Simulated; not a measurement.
# Na2Ge6As6, a composed functional: a self-consistent calculation at fixed positions

Program: an electronic-structure code (development build), plane waves with its own PAW datasets. The cell is a known structure type with other elements put in, then strained and with its atoms displaced. It was generated, and needn't be a real material.

## Input

Lengths are in Å, energies in eV and positions fractional. Keys for the starting density, mixing and convergence are left out.

```yaml
crystal:
  lattice:
    - [3.70794, 0.009692, 0.002597]
    - [0.02246, 8.553079, -0.011649]
    - [0.007396, -0.014317, 10.521448]
  atoms:
    - { symbol: Na, position: [0.007498, 0.388227, 0.001033] }
    - { symbol: Na, position: [0.018581, 0.625038, 0.478966] }
    - { symbol: Ge, position: [0.497439, 0.185971, 0.412169] }
    - { symbol: Ge, position: [0.476542, 0.813579, 0.924398] }
    - { symbol: Ge, position: [0.993412, 0.711651, 0.219441] }
    - { symbol: Ge, position: [0.031678, 0.30808, 0.730368] }
    - { symbol: Ge, position: [0.97068, 0.008714, 0.14261] }
    - { symbol: Ge, position: [0.983524, 0.005327, 0.656037] }
    - { symbol: As, position: [0.044549, 0.23621, 0.272873] }
    - { symbol: As, position: [0.026431, 0.770779, 0.758387] }
    - { symbol: As, position: [0.503687, 0.069525, 0.00334] }
    - { symbol: As, position: [0.512936, 0.913998, 0.528461] }
    - { symbol: As, position: [0.489699, 0.607447, 0.07753] }
    - { symbol: As, position: [0.557899, 0.382569, 0.592827] }
kpoints:
  mp_grid: { grid: [5, 2, 2], shift: [0.0, 0.5, 0.5] }
magnetization:
  spin_polarized: false
scf:
  occupations: { method: fermi_dirac }
  lower_state_search: "off"
hamiltonian:
  pseudopotentials: { kind: paw }
  xc: { exchange: slater, correlation: pbe }
basis:
  ecutwfc: 420
```

## Result

- Free energy: -56411.0807 eV per cell, -4029.3629 eV per atom (its zero depends on the PAW datasets)
- Energy extrapolated to zero smearing: -56411.0670 eV per cell
- Valence electrons: 192
- k-points at the start of the run: 10
- Spin: not polarised

Electrons near each atom are the smooth valence density's integral over a sphere (radii in Å: Na 1.40, Ge 1.40, As 1.40). The spheres may overlap, only waves up to 11 Å⁻¹ are summed, and the values aren't ionic charges.

| Atom | Electrons |
|---|---|
| Na 1 | 8.33 |
| Na 2 | 8.28 |
| Ge 3 | 13.02 |
| Ge 4 | 13.07 |
| Ge 5 | 12.79 |
| Ge 6 | 12.86 |
| Ge 7 | 13.08 |
| Ge 8 | 13.16 |
| As 9 | 14.18 |
| As 10 | 14.09 |
| As 11 | 14.16 |
| As 12 | 14.06 |
| As 13 | 14.14 |
| As 14 | 14.11 |

Long-wave Fourier components of the smooth valence density, as its integral over the cell times exp(-iG·r), in electrons:

| h k l | d, Å | Re | Im |
|---|---|---|---|
| 0 0 1 | 10.521 | 2.03 | 2.33 |
| 0 1 0 | 8.553 | 22.8 | 0.44 |
| 0 1 -1 | 6.646 | 6.45 | 16.7 |
| 0 1 1 | 6.628 | -5.96 | 19.6 |
| 0 0 2 | 5.261 | 9.78 | -30.5 |
| 0 1 -2 | 4.486 | -0.14 | 4.27 |
| 0 1 2 | 4.476 | 5.60 | 2.58 |
| 0 2 0 | 4.277 | -16.7 | 2.80 |
| 0 2 -1 | 3.966 | 45.2 | -15.2 |
| 0 2 1 | 3.958 | -34.8 | -9.57 |
| 1 0 0 | 3.708 | 13.0 | -2.03 |
| 0 0 3 | 3.507 | 9.40 | -2.43 |
| 1 0 1 | 3.499 | -1.34 | -5.60 |
| 1 0 -1 | 3.495 | -0.83 | -2.44 |

This state isn't known to be the ground state.
